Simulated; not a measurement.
# Y2Ge2Al2, r2SCAN: a self-consistent calculation at fixed positions

Program: an electronic-structure code (development build), plane waves with its own PAW datasets. The cell is disordered. It was generated, and needn't be a real material.

## Input

Lengths are in Å, energies in eV and positions fractional. Keys for the starting density, mixing and convergence are left out.

```yaml
crystal:
  lattice:
    - [5.236392, 0.423571, -0.37743]
    - [0.089983, 5.029345, -0.13159]
    - [0.01771, 0.287549, 4.815816]
  atoms:
    - { symbol: "Y", position: [0.232025, 0.767997, 0.054965] }
    - { symbol: "Y", position: [0.779242, 0.718109, 0.483652] }
    - { symbol: Ge, position: [0.431639, 0.246022, 0.284193] }
    - { symbol: Ge, position: [0.170555, 0.284427, 0.767627] }
    - { symbol: Al, position: [0.698428, 0.991293, 0.964402] }
    - { symbol: Al, position: [0.772328, 0.444122, 0.99357] }
kpoints:
  mp_grid: { grid: [4, 4, 4], shift: [0.0, 0.5, 0.5] }
magnetization:
  spin_polarized: false
scf:
  occupations: { method: fermi_dirac }
  lower_state_search: "off"
hamiltonian:
  pseudopotentials: { kind: paw }
  xc: r2scan
basis:
  ecutwfc: 500
```

## Result

- Free energy: -17405.2482 eV per cell, -2900.8747 eV per atom (its zero depends on the PAW datasets)
- Energy extrapolated to zero smearing: -17405.1914 eV per cell
- Valence electrons: 56
- k-points at the start of the run: 32
- Spin: not polarised

Electrons near each atom are the smooth valence density's integral over a sphere (radii in Å: Y 1.40, Ge 1.40, Al 1.40). The spheres may overlap, only waves up to 11 Å⁻¹ are summed, and the values aren't ionic charges.

| Atom | Electrons |
|---|---|
| Y 1 | 9.04 |
| Y 2 | 9.08 |
| Ge 3 | 13.06 |
| Ge 4 | 12.95 |
| Al 5 | 2.48 |
| Al 6 | 2.43 |

Long-wave Fourier components of the smooth valence density, as its integral over the cell times exp(-iG·r), in electrons:

| h k l | d, Å | Re | Im |
|---|---|---|---|
| 1 0 0 | 5.229 | -3.13 | -12.3 |
| 0 1 0 | 5.003 | -2.86 | -8.31 |
| 0 0 1 | 4.811 | 1.76 | -2.83 |
| 1 1 0 | 3.815 | -15.6 | 6.59 |
| 1 0 -1 | 3.664 | -1.21 | -24.7 |
| 0 1 1 | 3.539 | 4.25 | -1.66 |
| 1 -1 0 | 3.443 | 11.2 | -6.28 |
| 1 0 1 | 3.428 | 5.29 | 3.80 |
| 0 1 -1 | 3.400 | -0.94 | 3.21 |
| 1 1 -1 | 3.016 | -1.18 | 4.25 |
| 1 1 1 | 2.963 | 20.9 | -8.30 |
| 1 -1 -1 | 2.900 | 5.81 | -1.21 |
| 1 -1 1 | 2.709 | -23.4 | 7.52 |
| 2 0 0 | 2.615 | -7.78 | -0.12 |

This state isn't known to be the ground state.
